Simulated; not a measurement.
# O2Na5CuSMg2Sb2Sr, a composed functional: a self-consistent calculation at fixed positions

Program: an electronic-structure code (development build), plane waves with its own PAW datasets. The cell is a stack of two films. It was generated, and needn't be a real material.

## Input

Lengths are in Å, energies in eV and positions fractional. Keys for the starting density, mixing and convergence are left out.

```yaml
crystal:
  lattice:
    - [7.848613, -0.07701, 0.00464]
    - [-0.044461, 4.476755, 0.046464]
    - [0.005436, 0.094275, 9.049417]
  atoms:
    - { symbol: O, position: [0.033646, 0.348698, 0.367453] }
    - { symbol: O, position: [0.588916, 0.359075, 0.373452] }
    - { symbol: Na, position: [0.060648, 0.847615, 0.35834] }
    - { symbol: Na, position: [0.054421, 0.30188, 0.122355] }
    - { symbol: Na, position: [0.571221, 0.888121, 0.3648] }
    - { symbol: Na, position: [0.557639, 0.333667, 0.1083] }
    - { symbol: Cu, position: [0.82217, 0.33283, 0.348536] }
    - { symbol: Na, position: [0.314403, 0.361075, 0.372239] }
    - { symbol: S, position: [0.314949, 0.853308, 0.115316] }
    - { symbol: Mg, position: [0.535961, 0.67781, 0.637305] }
    - { symbol: Mg, position: [0.268143, 0.68374, 0.899947] }
    - { symbol: Sb, position: [0.160621, 0.686512, 0.613408] }
    - { symbol: Sb, position: [0.648723, 0.69261, 0.907636] }
    - { symbol: Sr, position: [0.888797, 0.176352, 0.769459] }
kpoints:
  mp_grid: { grid: [3, 4, 2], shift: [0.0, 0.5, 0.0] }
magnetization:
  spin_polarized: false
scf:
  occupations: { method: fermi_dirac, width: 0.0382 }
  lower_state_search: "off"
hamiltonian:
  pseudopotentials: { kind: paw }
  xc: { exchange: { pbe: 0.77, slater: 0.23 }, correlation: lyp }
basis:
  ecutwfc: 420
```

## Result

- Free energy: -36235.5387 eV per cell, -2588.2528 eV per atom (its zero depends on the PAW datasets)
- Energy extrapolated to zero smearing: -36235.5337 eV per cell
- Valence electrons: 142
- k-points at the start of the run: 12
- Spin: not polarised

Electrons near each atom are the smooth valence density's integral over a sphere (radii in Å: O 0.95, Na 1.40, Cu 1.40, S 1.32, Mg 1.40, Sb 1.40, Sr 1.40). The spheres may overlap, only waves up to 11 Å⁻¹ are summed, and the values aren't ionic charges.

| Atom | Electrons |
|---|---|
| O 1 | 5.74 |
| O 2 | 5.61 |
| Na 3 | 8.60 |
| Na 4 | 8.38 |
| Na 5 | 8.52 |
| Na 6 | 8.50 |
| Cu 7 | 19.56 |
| Na 8 | 8.52 |
| S 9 | 5.40 |
| Mg 10 | 8.90 |
| Mg 11 | 9.23 |
| Sb 12 | 13.23 |
| Sb 13 | 13.32 |
| Sr 14 | 8.04 |

Long-wave Fourier components of the smooth valence density, as its integral over the cell times exp(-iG·r), in electrons:

| h k l | d, Å | Re | Im |
|---|---|---|---|
| 0 0 1 | 9.048 | -15.1 | -19.2 |
| 1 0 0 | 7.848 | -0.87 | 3.89 |
| 1 0 1 | 5.933 | -4.60 | -4.69 |
| 1 0 -1 | 5.924 | -16.8 | 5.70 |
| 0 0 2 | 4.524 | -5.64 | 30.4 |
| 0 1 0 | 4.475 | -25.9 | 2.54 |
| 0 1 1 | 4.045 | -33.6 | 7.66 |
| 0 1 -1 | 3.979 | 39.7 | 2.09 |
| 2 0 0 | 3.924 | 2.92 | -22.3 |
| 1 0 2 | 3.922 | -31.5 | -6.58 |
| 1 -1 0 | 3.921 | -17.6 | 16.3 |
| 1 0 -2 | 3.917 | 11.6 | -10.4 |
| 1 1 0 | 3.855 | 23.9 | -18.7 |
| 1 -1 -1 | 3.621 | 24.4 | -6.44 |

This state isn't known to be the ground state.
